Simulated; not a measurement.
# TeSn, PBE: a self-consistent calculation at fixed positions

Program: an electronic-structure code (development build), plane waves with its own PAW datasets. The cell matches entry 4031783 of the Crystallography Open Database, at 0.964 times its volume per atom.

## Input

Lengths are in Å, energies in eV and positions fractional. Keys for the starting density, mixing and convergence are left out.

```yaml
crystal:
  lattice:
    - [0.0, 3.11211394, 3.11211394]
    - [3.11211394, 0.0, 3.11211394]
    - [3.11211394, 3.11211394, 0.0]
  atoms:
    - { symbol: Te, position: [0.5, 0.5, 0.5] }
    - { symbol: Sn, position: [0.0, 0.0, 0.0] }
kpoints:
  mp_grid: { grid: [5, 5, 5], shift: [0.0, 0.0, 0.0] }
magnetization:
  spin_polarized: false
scf:
  occupations: { method: fermi_dirac }
  lower_state_search: "off"
hamiltonian:
  pseudopotentials: { kind: paw }
  xc: pbe
basis:
  ecutwfc: 420
```

## Result

- Free energy: -13004.6848 eV per cell, -6502.3424 eV per atom (its zero depends on the PAW datasets)
- Energy extrapolated to zero smearing: -13004.6818 eV per cell
- Valence electrons: 30
- k-points at the start of the run: 10
- Spin: not polarised

Electrons near each atom are the smooth valence density's integral over a sphere (radii in Å: Te 1.40, Sn 1.40). The spheres may overlap, only waves up to 11 Å⁻¹ are summed, and the values aren't ionic charges.

| Atom | Electrons |
|---|---|
| Te 1 | 14.12 |
| Sn 2 | 12.09 |

Long-wave Fourier components of the smooth valence density, as its integral over the cell times exp(-iG·r), in electrons:

| h k l | d, Å | Re | Im |
|---|---|---|---|
| 0 1 0 | 3.594 | -1.51 | 0.00 |
| 1 0 0 | 3.594 | -1.51 | 0.00 |
| 1 1 1 | 3.594 | -1.51 | 0.00 |
| 0 0 1 | 3.594 | -1.51 | 0.00 |
| 0 1 1 | 3.112 | 18.0 | 0.00 |
| 1 0 1 | 3.112 | 18.0 | 0.00 |
| 1 1 0 | 3.112 | 18.0 | 0.00 |
| 0 1 -1 | 2.201 | 12.7 | 0.00 |
| 1 0 -1 | 2.201 | 12.7 | 0.00 |
| 1 1 2 | 2.201 | 12.7 | 0.00 |
| 1 2 1 | 2.201 | 12.7 | 0.00 |
| 1 -1 0 | 2.201 | 12.7 | 0.00 |
| 2 1 1 | 2.201 | 12.7 | 0.00 |
| 0 1 2 | 1.877 | -0.66 | 0.00 |

This state isn't known to be the ground state.
